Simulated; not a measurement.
# Se4Ho2Rb2, PBE: a self-consistent calculation at fixed positions

Program: an electronic-structure code (development build), plane waves with its own PAW datasets. The cell is strained, with displaced atoms. It was generated, and needn't be a real material.

## Input

Lengths are in Å, energies in eV and positions fractional. Keys for the starting density, mixing and convergence are left out.

```yaml
crystal:
  lattice:
    - [6.515865, 3.754572, 0.020376]
    - [-2.153405, 3.722443, 0.053454]
    - [-2.193823, 1.333701, 8.162812]
  atoms:
    - { symbol: Se, position: [0.111449, 0.67642, 0.680391] }
    - { symbol: Se, position: [0.59962, 0.153516, 0.714629] }
    - { symbol: Se, position: [0.356302, 0.818916, 0.312722] }
    - { symbol: Se, position: [0.885612, 0.376052, 0.288357] }
    - { symbol: Ho, position: [0.253809, 0.325451, 0.485166] }
    - { symbol: Ho, position: [0.756069, 0.780169, 0.477561] }
    - { symbol: Rb, position: [0.98482, 0.006094, 0.990909] }
    - { symbol: Rb, position: [0.479429, 0.502386, 0.000903] }
kpoints:
  mp_grid: { grid: [3, 4, 3], shift: [0.0, 0.5, 0.5] }
magnetization:
  spin_polarized: false
scf:
  occupations: { method: fermi_dirac }
  lower_state_search: "off"
hamiltonian:
  pseudopotentials: { kind: paw }
  xc: pbe
basis:
  ecutwfc: 420
```

## Result

- Free energy: -51056.6042 eV per cell, -6382.0755 eV per atom (its zero depends on the PAW datasets)
- Energy extrapolated to zero smearing: -51055.8872 eV per cell
- Valence electrons: 124
- k-points at the start of the run: 18
- Spin: not polarised

Electrons near each atom are the smooth valence density's integral over a sphere (radii in Å: Se 1.40, Ho 1.40, Rb 1.40). The spheres may overlap, only waves up to 11 Å⁻¹ are summed, and the values aren't ionic charges.

| Atom | Electrons |
|---|---|
| Se 1 | 15.00 |
| Se 2 | 14.95 |
| Se 3 | 15.17 |
| Se 4 | 15.04 |
| Ho 5 | 18.98 |
| Ho 6 | 18.77 |
| Rb 7 | 7.46 |
| Rb 8 | 7.46 |

Long-wave Fourier components of the smooth valence density, as its integral over the cell times exp(-iG·r), in electrons:

| h k l | d, Å | Re | Im |
|---|---|---|---|
| 0 0 1 | 8.137 | -42.1 | -4.27 |
| 1 0 0 | 7.439 | 1.62 | -3.04 |
| 1 0 -1 | 5.942 | -1.25 | 7.46 |
| 1 0 1 | 5.128 | -1.70 | 0.69 |
| 0 1 1 | 4.183 | 8.14 | 0.13 |
| 0 1 0 | 4.132 | -6.57 | 4.96 |
| 0 0 2 | 4.069 | 1.75 | 7.68 |
| 1 0 -2 | 3.813 | 1.73 | 0.98 |
| 2 0 0 | 3.719 | -15.5 | 4.68 |
| 1 -1 -1 | 3.703 | -16.0 | -4.10 |
| 1 1 0 | 3.674 | -9.92 | 12.6 |
| 1 1 1 | 3.591 | -8.55 | -8.18 |
| 2 0 -1 | 3.588 | -6.18 | -9.82 |
| 1 -1 0 | 3.553 | -8.03 | 4.93 |

This state isn't known to be the ground state.
